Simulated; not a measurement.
# Ag2Se4Al4S4Cd, r2SCAN: a self-consistent calculation at fixed positions

Program: an electronic-structure code (development build), plane waves with its own PAW datasets. The cell is a stack of two films. It was generated, and needn't be a real material.

## Input

Lengths are in Å, energies in eV and positions fractional. Keys for the starting density, mixing and convergence are left out.

```yaml
crystal:
  lattice:
    - [5.617028, -0.002272, -0.01699]
    - [0.002272, -5.559914, -0.026161]
    - [-0.033816, 0.052071, 10.913047]
  atoms:
    - { symbol: Ag, position: [0.831313, 0.896376, 0.437567] }
    - { symbol: Ag, position: [0.818604, 0.385137, 0.192405] }
    - { symbol: Se, position: [0.089354, 0.139637, 0.312044] }
    - { symbol: Se, position: [0.569799, 0.134785, 0.05615] }
    - { symbol: Se, position: [0.557965, 0.649072, 0.312569] }
    - { symbol: Se, position: [0.071149, 0.669785, 0.06739] }
    - { symbol: Al, position: [0.331181, 0.392119, 0.433759] }
    - { symbol: Al, position: [0.332958, 0.895978, 0.191038] }
    - { symbol: S, position: [0.800304, 0.046441, 0.921296] }
    - { symbol: S, position: [0.303576, 0.057199, 0.715278] }
    - { symbol: S, position: [0.286637, 0.567271, 0.917061] }
    - { symbol: S, position: [0.799917, 0.55883, 0.717776] }
    - { symbol: Cd, position: [0.542821, 0.805054, 0.606195] }
    - { symbol: Al, position: [0.541599, 0.317477, 0.815398] }
    - { symbol: Al, position: [0.044703, 0.312772, 0.607487] }
kpoints:
  mp_grid: { grid: [3, 3, 2], shift: [0.0, 0.0, 0.0] }
magnetization:
  spin_polarized: false
scf:
  occupations: { method: fermi_dirac }
  lower_state_search: "off"
hamiltonian:
  pseudopotentials: { kind: paw }
  xc: r2scan
basis:
  ecutwfc: 500
```

## Result

- Free energy: -51175.5720 eV per cell, -3411.7048 eV per atom (its zero depends on the PAW datasets)
- Energy extrapolated to zero smearing: -51175.5564 eV per cell
- Valence electrons: 158
- k-points at the start of the run: 10
- Spin: not polarised

Electrons near each atom are the smooth valence density's integral over a sphere (radii in Å: Ag 1.40, Se 1.40, Al 1.40, S 1.32, Cd 1.40). The spheres may overlap, only waves up to 11 Å⁻¹ are summed, and the values aren't ionic charges.

| Atom | Electrons |
|---|---|
| Ag 1 | 18.23 |
| Ag 2 | 18.33 |
| Se 3 | 15.42 |
| Se 4 | 15.51 |
| Se 5 | 15.41 |
| Se 6 | 15.29 |
| Al 7 | 2.12 |
| Al 8 | 2.44 |
| S 9 | 5.55 |
| S 10 | 5.54 |
| S 11 | 5.49 |
| S 12 | 5.52 |
| Cd 13 | 18.99 |
| Al 14 | 2.38 |
| Al 15 | 2.04 |

Long-wave Fourier components of the smooth valence density, as its integral over the cell times exp(-iG·r), in electrons:

| h k l | d, Å | Re | Im |
|---|---|---|---|
| 0 0 1 | 10.912 | -3.64 | -35.4 |
| 1 0 0 | 5.617 | -4.48 | 28.5 |
| 0 1 0 | 5.560 | 8.80 | 15.1 |
| 0 0 2 | 5.456 | -0.90 | -12.1 |
| 1 0 -1 | 5.007 | -4.82 | 9.25 |
| 1 0 1 | 4.982 | 18.9 | -27.6 |
| 0 1 -1 | 4.973 | -4.52 | -29.3 |
| 0 1 1 | 4.935 | -28.5 | -14.5 |
| 1 1 0 | 3.953 | -6.57 | -12.2 |
| 1 -1 0 | 3.950 | -0.55 | 13.9 |
| 1 0 -2 | 3.926 | -6.73 | -10.3 |
| 0 1 -2 | 3.913 | 15.8 | 7.49 |
| 1 0 2 | 3.902 | 2.21 | 14.2 |
| 0 1 2 | 3.876 | 22.2 | 25.3 |

This state isn't known to be the ground state.
